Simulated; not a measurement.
# Se2K2Cu2, HSE06: a self-consistent calculation at fixed positions

Program: an electronic-structure code (development build), plane waves with its own PAW datasets. The cell matches entry 7221372 of the Crystallography Open Database, at 0.976 times its volume per atom.

## Input

Lengths are in Å, energies in eV and positions fractional. Keys for the starting density, mixing and convergence are left out.

```yaml
crystal:
  lattice:
    - [4.14616391, 0.0, 0.0]
    - [-2.07308196, 3.59068706, 0.0]
    - [0.0, 0.0, 9.46277601]
  atoms:
    - { symbol: Se, position: [0.3333, 0.6667, 0.25] }
    - { symbol: Se, position: [0.6666, 0.3333, 0.75] }
    - { symbol: K, position: [0.0, 0.0, 0.0] }
    - { symbol: K, position: [0.0, 0.0, 0.5] }
    - { symbol: Cu, position: [0.3333, 0.6667, 0.75], spin: 1.0 }
    - { symbol: Cu, position: [0.6666, 0.3333, 0.25], spin: 1.0 }
kpoints:
  mp_grid: { grid: [3, 3, 1], shift: [0, 0, 0] }
magnetization:
  spin_polarized: true
scf:
  occupations: { method: methfessel_paxton, width: 0.1198 }
hamiltonian:
  pseudopotentials: { kind: paw }
  xc: hse06
basis:
  ecutwfc: 420
```

## Result

The hybrid ran on the mesh above. Its free energy and density were then corrected to a 5×5×2 mesh, by adding the change that a PBE run showed between the two meshes.

- Free energy: -27271.6645 eV per cell, -4545.2774 eV per atom (its zero depends on the PAW datasets)
- Valence electrons: 88
- k-points at the start of the run: 4
- Spin: collinear, with every site's spin moment under 0.01 μB

Electrons near each atom are the smooth valence density's integral over a sphere (radii in Å: Se 1.40, K 1.40, Cu 1.40). The spheres may overlap, only waves up to 11 Å⁻¹ are summed, and the values aren't ionic charges.

| Atom | Electrons |
|---|---|
| Se 1 | 15.14 |
| Se 2 | 15.14 |
| K 3 | 7.88 |
| K 4 | 7.88 |
| Cu 5 | 18.58 |
| Cu 6 | 18.58 |

Long-wave Fourier components of the smooth valence density, as its integral over the cell times exp(-iG·r), in electrons:

| h k l | d, Å | Re | Im |
|---|---|---|---|
| 0 0 2 | 4.731 | -47.5 | 0.00 |
| 0 1 0 | 3.591 | -16.2 | 0.00 |
| 1 -1 0 | 3.591 | -16.2 | -0.01 |
| 1 0 0 | 3.591 | -16.2 | -0.01 |
| 0 1 1 | 3.357 | -6.22 | 0.00 |
| 0 1 -1 | 3.357 | 6.22 | 0.00 |
| 1 0 1 | 3.357 | 6.22 | 0.00 |
| 1 0 -1 | 3.357 | -6.22 | 0.00 |
| 1 -1 1 | 3.357 | -6.22 | 0.00 |
| 1 -1 -1 | 3.357 | 6.22 | 0.00 |
| 0 1 2 | 2.860 | 34.5 | 0.00 |
| 0 1 -2 | 2.860 | 34.5 | 0.00 |
| 1 0 2 | 2.860 | 34.5 | 0.01 |
| 1 0 -2 | 2.860 | 34.5 | 0.01 |

This state isn't known to be the ground state.
